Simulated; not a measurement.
# Mo2As4, PBE: a self-consistent calculation at fixed positions

Program: an electronic-structure code (development build), plane waves with its own PAW datasets. The cell is strained, with displaced atoms. It was generated, and needn't be a real material.

## Input

Lengths are in Å, energies in eV and positions fractional. Keys for the starting density, mixing and convergence are left out.

```yaml
crystal:
  lattice:
    - [-0.062098, 3.301178, 0.206089]
    - [4.699117, -1.735898, -0.252762]
    - [-0.58173, 1.244584, -6.826306]
  atoms:
    - { symbol: Mo, position: [0.917449, 0.425195, 0.677614], spin: 2, spin_axis: [0.54038, -0.56108, -0.62704] }
    - { symbol: Mo, position: [0.210694, 0.657865, 0.270862], spin: 2, spin_axis: [-0.87124, 0.48442, 0.07922] }
    - { symbol: As, position: [0.12108, 0.266571, 0.939922] }
    - { symbol: As, position: [0.952692, 0.816636, 0.043706] }
    - { symbol: As, position: [0.615502, 0.776349, 0.634868] }
    - { symbol: As, position: [0.450463, 0.202697, 0.350744] }
kpoints:
  mp_grid: { grid: [6, 4, 3], shift: [0.5, 0.5, 0.0] }
magnetization:
  noncollinear: true
  spin_orbit: false
scf:
  occupations: { method: fermi_dirac }
hamiltonian:
  pseudopotentials: { kind: paw }
  xc: pbe
basis:
  ecutwfc: 420
```

## Result

- Free energy: -29335.0751 eV per cell, -4889.1792 eV per atom (its zero depends on the PAW datasets)
- Energy extrapolated to zero smearing: -29335.0281 eV per cell
- Valence electrons: 88
- k-points at the start of the run: 36
- Spin: spinor wavefunctions, with every site's spin moment under 0.01 μB

Electrons near each atom are the smooth valence density's integral over a sphere (radii in Å: Mo 1.40, As 1.40). The spheres may overlap, only waves up to 11 Å⁻¹ are summed, and the values aren't ionic charges.

| Atom | Electrons |
|---|---|
| Mo 1 | 12.93 |
| Mo 2 | 12.83 |
| As 3 | 14.35 |
| As 4 | 14.52 |
| As 5 | 14.33 |
| As 6 | 14.03 |

Long-wave Fourier components of the smooth valence density, as its integral over the cell times exp(-iG·r), in electrons:

| h k l | d, Å | Re | Im |
|---|---|---|---|
| 0 0 1 | 6.905 | 1.69 | -0.59 |
| 0 1 0 | 4.662 | -6.03 | 3.55 |
| 0 1 -1 | 3.958 | 2.99 | 4.93 |
| 0 1 1 | 3.775 | 5.91 | -6.11 |
| 0 0 2 | 3.452 | -1.34 | -3.39 |
| 1 -1 0 | 3.129 | 2.94 | 1.04 |
| 1 0 0 | 3.065 | 8.63 | -4.17 |
| 1 -1 1 | 2.999 | -3.89 | 4.90 |
| 1 0 1 | 2.903 | 8.45 | -0.61 |
| 0 1 -2 | 2.845 | -16.0 | -4.27 |
| 1 -1 -1 | 2.721 | 27.4 | -4.09 |
| 1 0 -1 | 2.710 | 35.4 | -12.1 |
| 0 1 2 | 2.709 | 33.6 | 0.71 |
| 1 -1 2 | 2.483 | 24.2 | -1.09 |

This state isn't known to be the ground state.
